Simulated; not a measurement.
# O9BaTa2Bi2, PBE: a self-consistent calculation at fixed positions

Program: an electronic-structure code (development build), plane waves with its own PAW datasets. The cell matches entry 1526608 of the Crystallography Open Database, at 0.981 times its volume per atom.

## Input

Lengths are in Å, energies in eV and positions fractional. Keys for the starting density, mixing and convergence are left out.

```yaml
crystal:
  lattice:
    - [0.0, 3.900847, 0.0]
    - [3.900847, 0.0, 0.0]
    - [1.950423, 1.950423, -12.709717]
  atoms:
    - { symbol: O, position: [0.34032, 0.34032, 0.31936] }
    - { symbol: O, position: [0.65968, 0.65968, 0.68064] }
    - { symbol: Ba, position: [0.0, 0.0, 0.0] }
    - { symbol: Ta, position: [0.412, 0.412, 0.176] }
    - { symbol: Ta, position: [0.588, 0.588, 0.824] }
    - { symbol: O, position: [0.5, 0.5, 0.0] }
    - { symbol: O, position: [0.75, 0.25, 0.5] }
    - { symbol: O, position: [0.25, 0.75, 0.5] }
    - { symbol: O, position: [0.92127, 0.42127, 0.15746] }
    - { symbol: O, position: [0.42127, 0.92127, 0.15746] }
    - { symbol: O, position: [0.07873, 0.57873, 0.84254] }
    - { symbol: O, position: [0.57873, 0.07873, 0.84254] }
    - { symbol: Bi, position: [0.20187, 0.20187, 0.59626] }
    - { symbol: Bi, position: [0.79813, 0.79813, 0.40374] }
kpoints:
  mp_grid: { grid: [5, 5, 2], shift: [0.5, 0.5, 0.5] }
magnetization:
  spin_polarized: false
scf:
  occupations: { method: fermi_dirac }
  lower_state_search: "off"
hamiltonian:
  pseudopotentials: { kind: paw }
  xc: pbe
total_charge: 1
basis:
  ecutwfc: 420
```

## Result

- Free energy: -55734.3270 eV per cell, -3981.0234 eV per atom (its zero depends on the PAW datasets)
- Energy extrapolated to zero smearing: -55734.2282 eV per cell
- Valence electrons: 119
- k-points at the start of the run: 15
- Spin: not polarised

Electrons near each atom are the smooth valence density's integral over a sphere (radii in Å: O 0.95, Ba 1.40, Ta 1.40, Bi 1.40). The spheres may overlap, only waves up to 11 Å⁻¹ are summed, and the values aren't ionic charges.

| Atom | Electrons |
|---|---|
| O 1 | 5.68 |
| O 2 | 5.68 |
| Ba 3 | 7.45 |
| Ta 4 | 12.10 |
| Ta 5 | 12.10 |
| O 6 | 5.62 |
| O 7 | 5.65 |
| O 8 | 5.65 |
| O 9 | 5.78 |
| O 10 | 5.78 |
| O 11 | 5.78 |
| O 12 | 5.78 |
| Bi 13 | 12.53 |
| Bi 14 | 12.53 |

Long-wave Fourier components of the smooth valence density, as its integral over the cell times exp(-iG·r), in electrons:

| h k l | d, Å | Re | Im |
|---|---|---|---|
| 0 0 1 | 12.710 | -1.00 | 0.00 |
| 0 0 2 | 6.355 | 4.29 | 0.00 |
| 0 0 3 | 4.237 | -22.2 | 0.00 |
| 0 1 0 | 3.856 | -13.5 | 0.00 |
| 0 1 1 | 3.856 | -13.5 | 0.00 |
| 1 0 0 | 3.856 | -13.5 | 0.00 |
| 1 0 1 | 3.856 | -13.5 | 0.00 |
| 0 1 2 | 3.543 | -3.59 | 0.00 |
| 0 1 -1 | 3.543 | -3.59 | 0.00 |
| 1 0 2 | 3.543 | -3.59 | 0.00 |
| 1 0 -1 | 3.543 | -3.59 | 0.00 |
| 0 0 4 | 3.177 | -12.9 | 0.00 |
| 0 1 3 | 3.095 | 24.8 | 0.00 |
| 0 1 -2 | 3.095 | 24.8 | 0.00 |

This state isn't known to be the ground state.
